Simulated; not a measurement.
# Sn3Gd, PBE: a self-consistent calculation at fixed positions

Program: an electronic-structure code (development build), plane waves with its own PAW datasets. The cell is a known structure type with other elements put in, then strained and with its atoms displaced. It was generated, and needn't be a real material.

## Input

Lengths are in Å, energies in eV and positions fractional. Keys for the starting density, mixing and convergence are left out.

```yaml
crystal:
  lattice:
    - [4.744425, 0.02095, 0.075917]
    - [0.02095, 4.652561, 0.134993]
    - [0.075917, 0.134993, 4.575072]
  atoms:
    - { symbol: Sn, position: [0.996616, 0.455528, 0.497129] }
    - { symbol: Sn, position: [0.507925, 0.025841, 0.5366] }
    - { symbol: Sn, position: [0.525648, 0.579009, 0.979288] }
    - { symbol: Gd, position: [0.029655, 0.00079, 0.930648] }
kpoints:
  mp_grid: { grid: [4, 4, 4], shift: [0.0, 0.0, 0.0] }
magnetization:
  spin_polarized: true
scf:
  occupations: { method: tetrahedron }
hamiltonian:
  pseudopotentials: { kind: paw }
  xc: pbe
basis:
  ecutwfc: 420
```

## Result

- Free energy: -27405.5341 eV per cell, -6851.3835 eV per atom (its zero depends on the PAW datasets)
- Valence electrons: 60
- k-points at the start of the run: 36
- Spin: collinear
- Total spin moment of the cell: about 6.8 μB

Electrons near each atom are the smooth valence density's integral over a sphere (radii in Å: Sn 1.40, Gd 1.40). The spheres may overlap, only waves up to 11 Å⁻¹ are summed, and the values aren't ionic charges. The spin moments are the program's own, from other spheres that don't overlap.

| Atom | Electrons | Spin moment, μB |
|---|---|---|
| Sn 1 | 12.30 | -0.04 |
| Sn 2 | 12.36 | -0.03 |
| Sn 3 | 12.30 | -0.02 |
| Gd 4 | 15.90 | 6.82 |

Long-wave Fourier components of the smooth valence density, as its integral over the cell times exp(-iG·r), in electrons:

| h k l | d, Å | Re | Im |
|---|---|---|---|
| 1 0 0 | 4.742 | 2.96 | -0.08 |
| 0 1 0 | 4.646 | 4.62 | 0.37 |
| 0 0 1 | 4.567 | 1.89 | 9.50 |
| 0 1 1 | 3.357 | 2.28 | 14.1 |
| 1 0 1 | 3.344 | 1.75 | 0.33 |
| 1 1 0 | 3.331 | 0.96 | -8.33 |
| 1 -1 0 | 3.307 | 2.06 | 2.13 |
| 1 0 -1 | 3.238 | 0.47 | -2.47 |
| 0 1 -1 | 3.166 | 2.53 | 1.96 |
| 1 1 1 | 2.778 | 30.1 | -2.31 |
| 1 -1 -1 | 2.703 | 29.0 | -3.51 |
| 1 -1 1 | 2.655 | 29.6 | 3.02 |
| 1 1 -1 | 2.613 | 26.3 | -8.25 |
| 2 0 0 | 2.371 | 26.4 | -5.33 |

This state isn't known to be the ground state.
